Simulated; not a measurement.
# Os2ZrB2, PBEsol: a self-consistent calculation at fixed positions

Program: an electronic-structure code (development build), plane waves with its own PAW datasets. The cell is a known structure type with other elements put in, at an estimated volume. It was generated, and needn't be a real material.

## Input

Lengths are in Å, energies in eV and positions fractional. Keys for the starting density, mixing and convergence are left out.

```yaml
crystal:
  lattice:
    - [0.0, 3.43606776, 0.0]
    - [3.43606776, 0.0, 0.0]
    - [1.71803388, 1.71803388, -4.54938486]
  atoms:
    - { symbol: Os, position: [0.75, 0.25, 0.5] }
    - { symbol: Os, position: [0.25, 0.75, 0.5] }
    - { symbol: Zr, position: [0.0, 0.0, 0.0] }
    - { symbol: B, position: [0.375, 0.375, 0.25] }
    - { symbol: B, position: [0.625, 0.625, 0.75] }
kpoints:
  mp_grid: { grid: [6, 6, 4], shift: [0.0, 0.0, 0.5] }
magnetization:
  spin_polarized: false
scf:
  occupations: { method: cold, width: 0.0635 }
  lower_state_search: "off"
hamiltonian:
  pseudopotentials: { kind: paw }
  xc: pbesol
basis:
  ecutwfc: 420
```

## Result

- Free energy: -26935.4601 eV per cell, -5387.0920 eV per atom (its zero depends on the PAW datasets)
- Energy extrapolated to zero smearing: -26935.4601 eV per cell
- Valence electrons: 50
- k-points at the start of the run: 42
- Spin: not polarised

Electrons near each atom are the smooth valence density's integral over a sphere (radii in Å: Os 1.40, Zr 1.40, B 1.15). The spheres may overlap, only waves up to 11 Å⁻¹ are summed, and the values aren't ionic charges.

| Atom | Electrons |
|---|---|
| Os 1 | 16.30 |
| Os 2 | 16.30 |
| Zr 3 | 10.38 |
| B 4 | 3.65 |
| B 5 | 3.65 |

Long-wave Fourier components of the smooth valence density, as its integral over the cell times exp(-iG·r), in electrons:

| h k l | d, Å | Re | Im |
|---|---|---|---|
| 0 0 1 | 4.549 | -16.2 | 0.00 |
| 0 1 0 | 3.215 | 4.24 | 0.00 |
| 0 1 1 | 3.215 | 4.24 | 0.00 |
| 1 0 0 | 3.215 | 4.24 | 0.00 |
| 1 0 1 | 3.215 | 4.24 | 0.00 |
| 1 1 1 | 2.430 | -7.73 | 0.00 |
| 1 -1 0 | 2.430 | -7.73 | 0.00 |
| 0 0 2 | 2.275 | 15.0 | 0.00 |
| 0 1 2 | 2.274 | 5.19 | 0.00 |
| 0 1 -1 | 2.274 | 5.20 | 0.00 |
| 1 0 2 | 2.274 | 5.19 | 0.00 |
| 1 0 -1 | 2.274 | 5.20 | 0.00 |
| 1 1 0 | 2.143 | 15.1 | 0.00 |
| 1 1 2 | 2.143 | 15.1 | 0.00 |

This state isn't known to be the ground state.
